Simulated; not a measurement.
# S2Sn, PBE: a self-consistent calculation at fixed positions

Program: an electronic-structure code (development build), plane waves with its own PAW datasets. The cell matches entry 7038072 of the Crystallography Open Database, at 1.029 times its volume per atom.

## Input

Lengths are in Å, energies in eV and positions fractional. Keys for the starting density, mixing and convergence are left out.

```yaml
crystal:
  lattice:
    - [1.789554, 3.099595, 0.0]
    - [-1.789554, 3.099595, 0.0]
    - [0.0, 0.0, 5.30683]
  atoms:
    - { symbol: S, position: [0.3333, 0.3334, 0.2738] }
    - { symbol: S, position: [0.6667, 0.6666, 0.7262] }
    - { symbol: Sn, position: [0.0, 0.0, 0.0] }
kpoints:
  mp_grid: { grid: [6, 6, 4], shift: [0.0, 0.0, 0.0] }
magnetization:
  spin_polarized: false
scf:
  occupations: { method: fermi_dirac }
  lower_state_search: "off"
hamiltonian:
  pseudopotentials: { kind: paw }
  xc: pbe
basis:
  ecutwfc: 420
```

## Result

- Free energy: -7829.0812 eV per cell, -2609.6937 eV per atom (its zero depends on the PAW datasets)
- Energy extrapolated to zero smearing: -7829.0809 eV per cell
- Valence electrons: 26
- k-points at the start of the run: 47
- Spin: not polarised

Electrons near each atom are the smooth valence density's integral over a sphere (radii in Å: S 1.32, Sn 1.40). The spheres may overlap, only waves up to 11 Å⁻¹ are summed, and the values aren't ionic charges.

| Atom | Electrons |
|---|---|
| S 1 | 5.39 |
| S 2 | 5.39 |
| Sn 3 | 12.38 |

Long-wave Fourier components of the smooth valence density, as its integral over the cell times exp(-iG·r), in electrons:

| h k l | d, Å | Re | Im |
|---|---|---|---|
| 0 0 1 | 5.307 | 9.94 | 0.00 |
| 0 1 0 | 3.100 | 5.52 | 0.00 |
| 1 0 0 | 3.100 | 5.52 | 0.00 |
| 1 1 0 | 3.100 | 5.52 | 0.00 |
| 0 1 1 | 2.676 | 3.93 | 0.00 |
| 0 1 -1 | 2.676 | 11.3 | 0.00 |
| 1 1 1 | 2.676 | 11.3 | 0.00 |
| 1 1 -1 | 2.676 | 3.93 | 0.00 |
| 1 0 1 | 2.676 | 3.93 | 0.00 |
| 1 0 -1 | 2.676 | 11.3 | 0.00 |
| 0 0 2 | 2.653 | 3.32 | 0.00 |
| 0 1 2 | 2.016 | 6.43 | 0.00 |
| 0 1 -2 | 2.016 | 5.80 | 0.00 |
| 1 1 2 | 2.016 | 5.80 | 0.00 |

This state isn't known to be the ground state.
